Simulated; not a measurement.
# TlKSe2, r2SCAN: a self-consistent calculation at fixed positions

Program: an electronic-structure code (development build), plane waves with its own PAW datasets. The cell is a known structure type with other elements put in, at an estimated volume. It was generated, and needn't be a real material.

## Input

Lengths are in Å, energies in eV and positions fractional. Keys for the starting density, mixing and convergence are left out.

```yaml
crystal:
  lattice:
    - [4.22144, 0.0, 0.0]
    - [-2.11072, 3.655878, 0.0]
    - [-2.11072, 1.218623, 7.598972]
  atoms:
    - { symbol: Tl, position: [0.5, 0.5, 0.5] }
    - { symbol: K, position: [0.0, 0.0, 0.0] }
    - { symbol: Se, position: [0.23852, 0.76148, 0.71556] }
    - { symbol: Se, position: [0.76148, 0.23852, 0.28444] }
kpoints:
  mp_grid: { grid: [5, 5, 3], shift: [0.5, 0.5, 0.0] }
magnetization:
  spin_polarized: false
scf:
  occupations: { method: fermi_dirac }
  lower_state_search: "off"
hamiltonian:
  pseudopotentials: { kind: paw }
  xc: r2scan
basis:
  ecutwfc: 500
```

## Result

- Free energy: -23960.1286 eV per cell, -5990.0322 eV per atom (its zero depends on the PAW datasets)
- Energy extrapolated to zero smearing: -23960.1266 eV per cell
- Valence electrons: 54
- k-points at the start of the run: 24
- Spin: not polarised

Electrons near each atom are the smooth valence density's integral over a sphere (radii in Å: Tl 1.40, K 1.40, Se 1.40). The spheres may overlap, only waves up to 11 Å⁻¹ are summed, and the values aren't ionic charges.

| Atom | Electrons |
|---|---|
| Tl 1 | 11.08 |
| K 2 | 7.84 |
| Se 3 | 14.96 |
| Se 4 | 14.96 |

Long-wave Fourier components of the smooth valence density, as its integral over the cell times exp(-iG·r), in electrons:

| h k l | d, Å | Re | Im |
|---|---|---|---|
| 0 0 1 | 7.599 | -10.0 | 0.00 |
| 0 0 2 | 3.800 | -8.16 | 0.00 |
| 0 1 0 | 3.610 | -0.57 | 0.00 |
| 1 0 0 | 3.610 | -0.57 | 0.00 |
| 1 -1 -1 | 3.610 | -0.57 | 0.00 |
| 1 0 -1 | 3.481 | -10.0 | 0.00 |
| 1 -1 0 | 3.481 | -10.0 | 0.00 |
| 0 1 1 | 3.481 | -10.0 | 0.00 |
| 0 1 -1 | 3.077 | 33.5 | 0.00 |
| 1 0 1 | 3.077 | 33.5 | 0.00 |
| 1 -1 -2 | 3.077 | 33.5 | 0.00 |
| 0 1 2 | 2.852 | 5.71 | 0.00 |
| 1 0 -2 | 2.852 | 5.71 | 0.00 |
| 1 -1 1 | 2.852 | 5.71 | 0.00 |

This state isn't known to be the ground state.
